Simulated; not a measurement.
# Sr2H2Te2, PBE: a self-consistent calculation at fixed positions

Program: an electronic-structure code (development build), plane waves with its own PAW datasets. The cell is a known structure type with other elements put in, then strained and with its atoms displaced. It was generated, and needn't be a real material.

## Input

Lengths are in Å, energies in eV and positions fractional. Keys for the starting density, mixing and convergence are left out.

```yaml
crystal:
  lattice:
    - [4.24982, 0.06943, 0.011977]
    - [0.06943, 4.192713, 0.021349]
    - [0.020335, 0.036246, 7.318193]
  atoms:
    - { symbol: Sr, position: [0.014176, 0.499499, 0.198326] }
    - { symbol: Sr, position: [0.515902, 0.982905, 0.810618] }
    - { symbol: H, position: [0.018554, 0.999859, 0.99631] }
    - { symbol: H, position: [0.499287, 0.504065, 0.000883] }
    - { symbol: Te, position: [0.983765, 0.516165, 0.663708] }
    - { symbol: Te, position: [0.500576, 0.983313, 0.330069] }
kpoints:
  mp_grid: { grid: [4, 4, 3], shift: [0.0, 0.5, 0.5] }
magnetization:
  spin_polarized: false
scf:
  occupations: { method: fermi_dirac }
  lower_state_search: "off"
hamiltonian:
  pseudopotentials: { kind: paw }
  xc: pbe
basis:
  ecutwfc: 420
```

## Result

- Free energy: -21083.6469 eV per cell, -3513.9411 eV per atom (its zero depends on the PAW datasets)
- Energy extrapolated to zero smearing: -21083.5891 eV per cell
- Valence electrons: 54
- k-points at the start of the run: 24
- Spin: not polarised

Electrons near each atom are the smooth valence density's integral over a sphere (radii in Å: Sr 1.40, H 0.66, Te 1.40). The spheres may overlap, only waves up to 11 Å⁻¹ are summed, and the values aren't ionic charges.

| Atom | Electrons |
|---|---|
| Sr 1 | 8.13 |
| Sr 2 | 8.13 |
| H 3 | 0.61 |
| H 4 | 0.61 |
| Te 5 | 14.13 |
| Te 6 | 14.14 |

Long-wave Fourier components of the smooth valence density, as its integral over the cell times exp(-iG·r), in electrons:

| h k l | d, Å | Re | Im |
|---|---|---|---|
| 0 0 1 | 7.318 | -6.60 | -0.43 |
| 1 0 0 | 4.248 | -0.06 | 1.23 |
| 0 1 0 | 4.191 | -0.05 | 3.14 |
| 1 0 1 | 3.682 | -2.61 | 7.70 |
| 1 0 -1 | 3.665 | 1.29 | -8.98 |
| 0 0 2 | 3.659 | -18.0 | 0.10 |
| 0 1 1 | 3.652 | 0.13 | -9.06 |
| 0 1 -1 | 3.621 | 1.19 | 7.31 |
| 1 1 0 | 3.034 | -26.6 | -0.70 |
| 1 -1 0 | 2.936 | -25.4 | 0.40 |
| 1 1 1 | 2.813 | 6.83 | 0.65 |
| 1 1 -1 | 2.792 | 7.60 | 0.22 |
| 1 0 2 | 2.780 | 0.56 | -21.1 |
| 0 1 2 | 2.770 | -0.57 | 19.2 |

This state isn't known to be the ground state.
